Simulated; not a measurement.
# Sc3OsC4, PBE: a self-consistent calculation at fixed positions

Program: an electronic-structure code (development build), plane waves with its own PAW datasets. The cell matches entry 4302611 of the Crystallography Open Database, at 0.990 times its volume per atom.

## Input

Lengths are in Å, energies in eV and positions fractional. Keys for the starting density, mixing and convergence are left out.

```yaml
crystal:
  lattice:
    - [0.0, 4.464462, 0.0]
    - [3.316005, 0.0, 0.0]
    - [1.658002, 2.232231, -6.157896]
  atoms:
    - { symbol: Sc, position: [0.5, 0.0, 0.0] }
    - { symbol: Sc, position: [0.19096, 0.19096, 0.61808] }
    - { symbol: Sc, position: [0.80904, 0.80904, 0.38192] }
    - { symbol: Os, position: [0.0, 0.5, 0.0] }
    - { symbol: C, position: [0.53279, 0.37139, 0.25722] }
    - { symbol: C, position: [0.20999, 0.37139, 0.25722] }
    - { symbol: C, position: [0.46721, 0.62861, 0.74278] }
    - { symbol: C, position: [0.79001, 0.62861, 0.74278] }
kpoints:
  mp_grid: { grid: [4, 6, 3], shift: [0.0, 0.0, 0.0] }
magnetization:
  spin_polarized: false
scf:
  occupations: { method: fermi_dirac, width: 0.0618 }
  lower_state_search: "off"
hamiltonian:
  pseudopotentials: { kind: paw }
  xc: pbe
basis:
  ecutwfc: 420
```

## Result

- Free energy: -18799.2994 eV per cell, -2349.9124 eV per atom (its zero depends on the PAW datasets)
- Energy extrapolated to zero smearing: -18799.2837 eV per cell
- Valence electrons: 65
- k-points at the start of the run: 38
- Spin: not polarised

Electrons near each atom are the smooth valence density's integral over a sphere (radii in Å: Sc 1.40, Os 1.40, C 1.06). The spheres may overlap, only waves up to 11 Å⁻¹ are summed, and the values aren't ionic charges.

| Atom | Electrons |
|---|---|
| Sc 1 | 10.08 |
| Sc 2 | 9.93 |
| Sc 3 | 9.93 |
| Os 4 | 15.16 |
| C 5 | 4.16 |
| C 6 | 4.16 |
| C 7 | 4.16 |
| C 8 | 4.16 |

Long-wave Fourier components of the smooth valence density, as its integral over the cell times exp(-iG·r), in electrons:

| h k l | d, Å | Re | Im |
|---|---|---|---|
| 0 0 1 | 6.158 | 8.74 | 0.00 |
| 1 0 0 | 4.197 | 5.22 | 0.00 |
| 1 0 1 | 4.197 | 5.22 | 0.00 |
| 0 1 0 | 3.202 | -5.02 | 0.00 |
| 0 1 1 | 3.202 | -5.02 | 0.00 |
| 0 0 2 | 3.079 | 7.39 | 0.00 |
| 1 0 2 | 3.022 | -5.02 | 0.00 |
| 1 0 -1 | 3.022 | -5.02 | 0.00 |
| 1 1 1 | 2.662 | 2.21 | 0.00 |
| 1 -1 0 | 2.662 | 2.21 | 0.00 |
| 0 1 2 | 2.580 | -5.88 | 0.00 |
| 0 1 -1 | 2.580 | -5.88 | 0.00 |
| 1 1 0 | 2.443 | -20.2 | 0.00 |
| 1 1 2 | 2.443 | -20.2 | 0.00 |

This state isn't known to be the ground state.
